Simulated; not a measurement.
# CuF4, revPBE0: a self-consistent calculation at fixed positions

Program: an electronic-structure code (development build), plane waves with its own PAW datasets. The cell is a known structure type with other elements put in, at an estimated volume. It was generated, and needn't be a real material.

## Input

Lengths are in Å, energies in eV and positions fractional. Keys for the starting density, mixing and convergence are left out.

```yaml
crystal:
  lattice:
    - [0.0, 3.97019326, 0.0]
    - [3.97019326, 0.0, 0.0]
    - [1.98509663, 1.98509663, -3.95071918]
  atoms:
    - { symbol: Cu, position: [0.0, 0.0, 0.0], spin: 1.0 }
    - { symbol: F, position: [0.5, 0.0, 0.0], spin: 0.0 }
    - { symbol: F, position: [0.0, 0.5, 0.0], spin: 0.0 }
    - { symbol: F, position: [0.2277, 0.2277, 0.5446], spin: 0.0 }
    - { symbol: F, position: [0.7723, 0.7723, 0.4554], spin: 0.0 }
kpoints:
  mp_grid: { grid: [5, 5, 5], shift: [0, 0, 0] }
magnetization:
  spin_polarized: true
scf:
  occupations: { method: gaussian, width: 0.2784 }
hamiltonian:
  pseudopotentials: { kind: paw }
  xc: revpbe0
basis:
  ecutwfc: 420
```

## Result

- Free energy: -9856.8591 eV per cell, -1971.3718 eV per atom (its zero depends on the PAW datasets)
- Energy extrapolated to zero smearing: -9856.8591 eV per cell
- Valence electrons: 47
- k-points at the start of the run: 18
- Spin: collinear
- Total spin moment of the cell: about 3.0 μB

Electrons near each atom are the smooth valence density's integral over a sphere (radii in Å: Cu 1.40, F 0.96). The spheres may overlap, only waves up to 11 Å⁻¹ are summed, and the values aren't ionic charges. The spin moments are the program's own, from other spheres that don't overlap.

| Atom | Electrons | Spin moment, μB |
|---|---|---|
| Cu 1 | 19.25 | 1.30 |
| F 2 | 6.71 | 0.23 |
| F 3 | 6.71 | 0.23 |
| F 4 | 6.63 | 0.40 |
| F 5 | 6.42 | 0.75 |

Long-wave Fourier components of the smooth valence density, as its integral over the cell times exp(-iG·r), in electrons:

| h k l | d, Å | Re | Im |
|---|---|---|---|
| 0 0 1 | 3.951 | 16.3 | 0.08 |
| 0 1 0 | 3.547 | 16.6 | -0.20 |
| 0 1 1 | 3.547 | 16.6 | 0.20 |
| 1 0 0 | 3.547 | 16.6 | -0.20 |
| 1 0 1 | 3.547 | 16.6 | 0.20 |
| 1 1 1 | 2.807 | 13.4 | 0.00 |
| 1 -1 0 | 2.807 | 13.6 | 0.00 |
| 1 1 0 | 2.288 | -5.22 | -0.06 |
| 1 1 2 | 2.288 | -5.22 | 0.06 |
| 1 -1 1 | 2.288 | -5.41 | 0.02 |
| 1 -1 -1 | 2.288 | -5.41 | -0.02 |
| 0 1 2 | 2.195 | 8.41 | -0.15 |
| 0 1 -1 | 2.195 | 8.41 | 0.15 |
| 1 0 2 | 2.195 | 8.41 | -0.15 |

This state isn't known to be the ground state.
